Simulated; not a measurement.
# Gd3NIn, a composed functional: a self-consistent calculation at fixed positions

Program: an electronic-structure code (development build), plane waves with its own PAW datasets. The cell is strained, with displaced atoms. It was generated, and needn't be a real material.

## Input

Lengths are in Å, energies in eV and positions fractional. Keys for the starting density, mixing and convergence are left out.

```yaml
crystal:
  lattice:
    - [4.802916, 0.074464, -0.036091]
    - [0.074464, 4.845889, -0.035347]
    - [-0.036091, -0.035347, 4.863652]
  atoms:
    - { symbol: Gd, position: [0.529316, 0.47916, 0.013063] }
    - { symbol: Gd, position: [0.979138, 0.503157, 0.506391] }
    - { symbol: Gd, position: [0.481404, 0.01255, 0.48293] }
    - { symbol: "N", position: [0.469977, 0.503685, 0.493729] }
    - { symbol: In, position: [0.987858, 0.006045, 0.996323] }
kpoints:
  mp_grid: { grid: [4, 4, 4], shift: [0.0, 0.5, 0.0] }
magnetization:
  spin_polarized: false
scf:
  occupations: { method: fermi_dirac, width: 0.0306 }
  lower_state_search: "off"
hamiltonian:
  pseudopotentials: { kind: paw }
  xc: { exchange: pbe, correlation: lyp }
basis:
  ecutwfc: 420
```

## Result

- Free energy: -33934.3832 eV per cell, -6786.8766 eV per atom (its zero depends on the PAW datasets)
- Energy extrapolated to zero smearing: -33934.3494 eV per cell
- Valence electrons: 72
- k-points at the start of the run: 32
- Spin: not polarised

Electrons near each atom are the smooth valence density's integral over a sphere (radii in Å: Gd 1.40, N 1.02, In 1.40). The spheres may overlap, only waves up to 11 Å⁻¹ are summed, and the values aren't ionic charges.

| Atom | Electrons |
|---|---|
| Gd 1 | 15.98 |
| Gd 2 | 15.98 |
| Gd 3 | 15.96 |
| N 4 | 4.89 |
| In 5 | 11.62 |

Long-wave Fourier components of the smooth valence density, as its integral over the cell times exp(-iG·r), in electrons:

| h k l | d, Å | Re | Im |
|---|---|---|---|
| 0 0 1 | 4.863 | -8.19 | -2.08 |
| 0 1 0 | 4.844 | -8.16 | -3.00 |
| 1 0 0 | 4.801 | -7.93 | 2.75 |
| 1 1 0 | 3.463 | 0.69 | -1.40 |
| 0 1 -1 | 3.457 | 1.12 | -0.84 |
| 1 0 -1 | 3.442 | 0.84 | 0.33 |
| 0 1 1 | 3.408 | 0.67 | -1.63 |
| 1 0 1 | 3.392 | 0.73 | 6.29 |
| 1 -1 0 | 3.359 | 0.31 | -5.76 |
| 1 1 -1 | 2.849 | 33.9 | 0.79 |
| 1 1 1 | 2.794 | 33.3 | 0.56 |
| 1 -1 -1 | 2.764 | 32.6 | 0.55 |
| 1 -1 1 | 2.763 | 31.8 | 0.37 |
| 0 0 2 | 2.431 | 34.3 | 0.28 |

A later search on this cell and these settings reached a state 1.8 meV per atom lower, so the state above isn't the ground state.
